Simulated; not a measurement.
# Au2Si2Tm, r2SCAN: a self-consistent calculation at fixed positions

Program: an electronic-structure code (development build), plane waves with its own PAW datasets. The cell is a known structure type with other elements put in, then strained and with its atoms displaced. It was generated, and needn't be a real material.

## Input

Lengths are in Å, energies in eV and positions fractional. Keys for the starting density, mixing and convergence are left out.

```yaml
crystal:
  lattice:
    - [0.006716, 4.288527, 0.000184]
    - [4.263116, 0.006716, 0.001767]
    - [2.132825, 2.147404, -5.075967]
  atoms:
    - { symbol: Au, position: [0.770313, 0.2541, 0.493505] }
    - { symbol: Au, position: [0.261455, 0.727525, 0.496148] }
    - { symbol: Si, position: [0.406215, 0.364981, 0.22561] }
    - { symbol: Si, position: [0.614126, 0.602743, 0.779522] }
    - { symbol: Tm, position: [0.006381, 0.012387, 0.983494] }
kpoints:
  mp_grid: { grid: [5, 5, 4], shift: [0.0, 0.5, 0.0] }
magnetization:
  spin_polarized: false
scf:
  occupations: { method: fermi_dirac }
  lower_state_search: standard
hamiltonian:
  pseudopotentials: { kind: paw }
  xc: r2scan
basis:
  ecutwfc: 500
```

## Result

- Free energy: -40529.9643 eV per cell, -8105.9929 eV per atom (its zero depends on the PAW datasets)
- Energy extrapolated to zero smearing: -40529.8070 eV per cell
- Valence electrons: 69
- k-points at the start of the run: 51
- Spin: not polarised

Electrons near each atom are the smooth valence density's integral over a sphere (radii in Å: Au 1.40, Si 1.40, Tm 1.40). The spheres may overlap, only waves up to 11 Å⁻¹ are summed, and the values aren't ionic charges.

| Atom | Electrons |
|---|---|
| Au 1 | 18.05 |
| Au 2 | 18.05 |
| Si 3 | 3.65 |
| Si 4 | 3.58 |
| Tm 5 | 20.81 |

Long-wave Fourier components of the smooth valence density, as its integral over the cell times exp(-iG·r), in electrons:

| h k l | d, Å | Re | Im |
|---|---|---|---|
| 0 0 1 | 5.077 | -11.3 | 0.99 |
| 1 0 0 | 3.951 | 15.7 | -0.59 |
| 1 0 1 | 3.950 | 14.6 | 1.42 |
| 0 1 0 | 3.932 | 12.7 | -1.83 |
| 0 1 1 | 3.930 | 17.1 | 0.38 |
| 1 1 1 | 3.028 | -5.52 | 0.05 |
| 1 -1 0 | 3.019 | -5.37 | 3.95 |
| 1 0 -1 | 2.657 | 14.3 | -2.03 |
| 1 0 2 | 2.657 | 15.3 | 2.37 |
| 0 1 -1 | 2.652 | 16.9 | -2.52 |
| 0 1 2 | 2.650 | 13.7 | 1.76 |
| 1 1 0 | 2.601 | 34.8 | -2.54 |
| 1 1 2 | 2.600 | 34.8 | 1.75 |
| 1 -1 1 | 2.595 | 34.5 | -0.51 |

This state isn't known to be the ground state.
